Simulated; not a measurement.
# MoCl6K2, a composed functional: a self-consistent calculation at fixed positions

Program: an electronic-structure code (development build), plane waves with its own PAW datasets. The cell is strained, with displaced atoms. It was generated, and needn't be a real material.

## Input

Lengths are in Å, energies in eV and positions fractional. Keys for the starting density, mixing and convergence are left out.

```yaml
crystal:
  lattice:
    - [-0.12182, 5.091249, 5.091734]
    - [4.957283, -0.049769, 5.019683]
    - [4.742138, 4.804053, 0.165376]
  atoms:
    - { symbol: Mo, position: [0.001361, 0.989569, 0.006316] }
    - { symbol: Cl, position: [0.778709, 0.24717, 0.219865] }
    - { symbol: Cl, position: [0.224461, 0.762211, 0.253206] }
    - { symbol: Cl, position: [0.230535, 0.766757, 0.765163] }
    - { symbol: Cl, position: [0.764254, 0.230816, 0.763967] }
    - { symbol: Cl, position: [0.230861, 0.235891, 0.72876] }
    - { symbol: Cl, position: [0.74878, 0.770733, 0.248668] }
    - { symbol: K, position: [0.249304, 0.254745, 0.243729] }
    - { symbol: K, position: [0.773205, 0.737269, 0.749913] }
kpoints:
  mp_grid: { grid: [3, 3, 4], shift: [0.5, 0.0, 0.0] }
magnetization:
  spin_polarized: false
scf:
  occupations: { method: fermi_dirac, width: 0.0372 }
  lower_state_search: "off"
hamiltonian:
  pseudopotentials: { kind: paw }
  xc: { exchange: r2scan, correlation: pbe }
basis:
  ecutwfc: 500
```

## Result

- Free energy: -14568.1854 eV per cell, -1618.6873 eV per atom (its zero depends on the PAW datasets)
- Energy extrapolated to zero smearing: -14568.1517 eV per cell
- Valence electrons: 74
- k-points at the start of the run: 19
- Spin: not polarised

Electrons near each atom are the smooth valence density's integral over a sphere (radii in Å: Mo 1.40, Cl 1.28, K 1.40). The spheres may overlap, only waves up to 11 Å⁻¹ are summed, and the values aren't ionic charges.

| Atom | Electrons |
|---|---|
| Mo 1 | 12.72 |
| Cl 2 | 6.31 |
| Cl 3 | 6.30 |
| Cl 4 | 6.33 |
| Cl 5 | 6.29 |
| Cl 6 | 6.30 |
| Cl 7 | 6.29 |
| K 8 | 7.79 |
| K 9 | 7.79 |

Long-wave Fourier components of the smooth valence density, as its integral over the cell times exp(-iG·r), in electrons:

| h k l | d, Å | Re | Im |
|---|---|---|---|
| 1 0 0 | 5.899 | 16.6 | -0.10 |
| 0 1 0 | 5.789 | 13.8 | 0.63 |
| 1 1 1 | 5.708 | 14.8 | 0.50 |
| 0 0 1 | 5.460 | 12.8 | -0.40 |
| 1 1 0 | 4.968 | 8.04 | 0.62 |
| 1 0 1 | 4.959 | 8.00 | 2.05 |
| 0 1 1 | 4.901 | 8.03 | -0.18 |
| 1 -1 0 | 3.613 | 11.9 | -1.29 |
| 2 1 1 | 3.599 | 12.1 | -3.35 |
| 1 2 1 | 3.527 | 12.1 | 0.78 |
| 1 0 -1 | 3.452 | 11.7 | 0.66 |
| 0 1 -1 | 3.427 | 11.3 | 0.36 |
| 1 1 2 | 3.372 | 11.0 | 1.42 |
| 2 0 1 | 3.083 | 6.37 | -0.05 |

This state isn't known to be the ground state.
